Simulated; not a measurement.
# Ir4Si4, r2SCAN: a self-consistent calculation at fixed positions

Program: an electronic-structure code (development build), plane waves with its own PAW datasets. The cell is a known structure type with other elements put in, at an estimated volume. It was generated, and needn't be a real material.

## Input

Lengths are in Å, energies in eV and positions fractional. Keys for the starting density, mixing and convergence are left out.

```yaml
crystal:
  lattice:
    - [6.23023, 0.0, 0.0]
    - [0.0, 5.565646, 0.0]
    - [0.0, 0.0, 3.46179]
  atoms:
    - { symbol: Ir, position: [0.192, 0.01, 0.25] }
    - { symbol: Ir, position: [0.808, 0.99, 0.75] }
    - { symbol: Ir, position: [0.692, 0.49, 0.75] }
    - { symbol: Ir, position: [0.308, 0.51, 0.25] }
    - { symbol: Si, position: [0.59, 0.185, 0.25] }
    - { symbol: Si, position: [0.41, 0.815, 0.75] }
    - { symbol: Si, position: [0.09, 0.315, 0.75] }
    - { symbol: Si, position: [0.91, 0.685, 0.25] }
kpoints:
  mp_grid: { grid: [3, 3, 5], shift: [0.0, 0.0, 0.0] }
magnetization:
  spin_polarized: false
scf:
  occupations: { method: gaussian, width: 0.1326 }
  lower_state_search: "off"
hamiltonian:
  pseudopotentials: { kind: paw }
  xc: r2scan
basis:
  ecutwfc: 500
```

## Result

- Free energy: -50356.0778 eV per cell, -6294.5097 eV per atom (its zero depends on the PAW datasets)
- Energy extrapolated to zero smearing: -50356.0514 eV per cell
- Valence electrons: 84
- k-points at the start of the run: 12
- Spin: not polarised

Electrons near each atom are the smooth valence density's integral over a sphere (radii in Å: Ir 1.40, Si 1.40). The spheres may overlap, only waves up to 11 Å⁻¹ are summed, and the values aren't ionic charges.

| Atom | Electrons |
|---|---|
| Ir 1 | 16.24 |
| Ir 2 | 16.24 |
| Ir 3 | 16.24 |
| Ir 4 | 16.24 |
| Si 5 | 3.73 |
| Si 6 | 3.73 |
| Si 7 | 3.73 |
| Si 8 | 3.73 |

Long-wave Fourier components of the smooth valence density, as its integral over the cell times exp(-iG·r), in electrons:

| h k l | d, Å | Re | Im |
|---|---|---|---|
| 1 1 0 | 4.151 | 15.4 | 0.00 |
| 1 -1 0 | 4.151 | 15.4 | 0.00 |
| 2 0 0 | 3.115 | -29.0 | 0.00 |
| 1 0 1 | 3.026 | -35.3 | 0.00 |
| 1 0 -1 | 3.026 | 35.3 | 0.00 |
| 0 2 0 | 2.783 | 34.4 | 0.00 |
| 2 1 0 | 2.718 | -3.88 | 0.00 |
| 2 -1 0 | 2.718 | 3.88 | 0.00 |
| 1 1 1 | 2.659 | 1.26 | 0.00 |
| 1 1 -1 | 2.659 | -1.26 | 0.00 |
| 1 -1 1 | 2.659 | -1.26 | 0.00 |
| 1 -1 -1 | 2.659 | 1.26 | 0.00 |
| 1 2 0 | 2.541 | -3.01 | 0.00 |
| 1 -2 0 | 2.541 | 3.01 | 0.00 |

This state isn't known to be the ground state.
